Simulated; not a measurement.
# Cd2PdO3, a composed functional: a self-consistent calculation at fixed positions

Program: an electronic-structure code (development build), plane waves with its own PAW datasets. The cell is a known structure type with other elements put in, then strained and with its atoms displaced. It was generated, and needn't be a real material.

## Input

Lengths are in Å, energies in eV and positions fractional. Keys for the starting density, mixing and convergence are left out.

```yaml
crystal:
  lattice:
    - [-0.050398, 3.386546, 0.012635]
    - [3.835143, -0.056456, 0.020128]
    - [1.859823, 1.642157, -6.275338]
  atoms:
    - { symbol: Cd, position: [0.364978, 0.352028, 0.289941] }
    - { symbol: Cd, position: [0.642401, 0.644929, 0.716718] }
    - { symbol: Pd, position: [0.993738, 0.98628, 0.006045], spin: 1.0 }
    - { symbol: O, position: [0.007559, 0.50684, 0.009346] }
    - { symbol: O, position: [0.170837, 0.165391, 0.684388] }
    - { symbol: O, position: [0.842657, 0.835778, 0.320571] }
kpoints:
  mp_grid: { grid: [3, 3, 2], shift: [0, 0, 0] }
magnetization:
  spin_polarized: true
scf:
  occupations: { method: fermi_dirac, width: 0.0379 }
hamiltonian:
  pseudopotentials: { kind: paw }
  xc: { preset: r2scan0, exx: 0.064 }
basis:
  ecutwfc: 500
```

## Result

The hybrid ran on the mesh above. Its free energy and density were then corrected to a 6×5×3 mesh, by adding the change that an r2SCAN run showed between the two meshes.

- Free energy: -25223.8192 eV per cell, -4203.9699 eV per atom (its zero depends on the PAW datasets)
- Valence electrons: 76
- k-points at the start of the run: 10
- Spin: collinear, with every site's spin moment under 0.01 μB

Electrons near each atom are the smooth valence density's integral over a sphere (radii in Å: Cd 1.40, Pd 1.40, O 0.95). The spheres may overlap, only waves up to 11 Å⁻¹ are summed, and the values aren't ionic charges.

| Atom | Electrons |
|---|---|
| Cd 1 | 18.45 |
| Cd 2 | 18.42 |
| Pd 3 | 17.99 |
| O 4 | 5.80 |
| O 5 | 5.59 |
| O 6 | 5.61 |

Long-wave Fourier components of the smooth valence density, as its integral over the cell times exp(-iG·r), in electrons:

| h k l | d, Å | Re | Im |
|---|---|---|---|
| 0 0 1 | 6.291 | 8.81 | -0.70 |
| 0 1 0 | 3.678 | -4.87 | 1.15 |
| 0 1 1 | 3.656 | -5.13 | 1.25 |
| 1 0 0 | 3.275 | 3.54 | 0.47 |
| 1 0 1 | 3.263 | 5.30 | -0.04 |
| 0 0 2 | 3.146 | -14.3 | -0.21 |
| 0 1 -1 | 2.845 | 21.7 | 1.93 |
| 0 1 2 | 2.815 | 21.3 | 0.36 |
| 1 0 -1 | 2.644 | 28.1 | 1.01 |
| 1 0 2 | 2.625 | 28.6 | -1.90 |
| 1 -1 0 | 2.576 | 38.0 | -1.53 |
| 1 1 1 | 2.501 | 37.0 | 0.16 |
| 1 -1 1 | 2.385 | -3.76 | -0.04 |
| 1 -1 -1 | 2.383 | -1.54 | -0.15 |

This state isn't known to be the ground state.
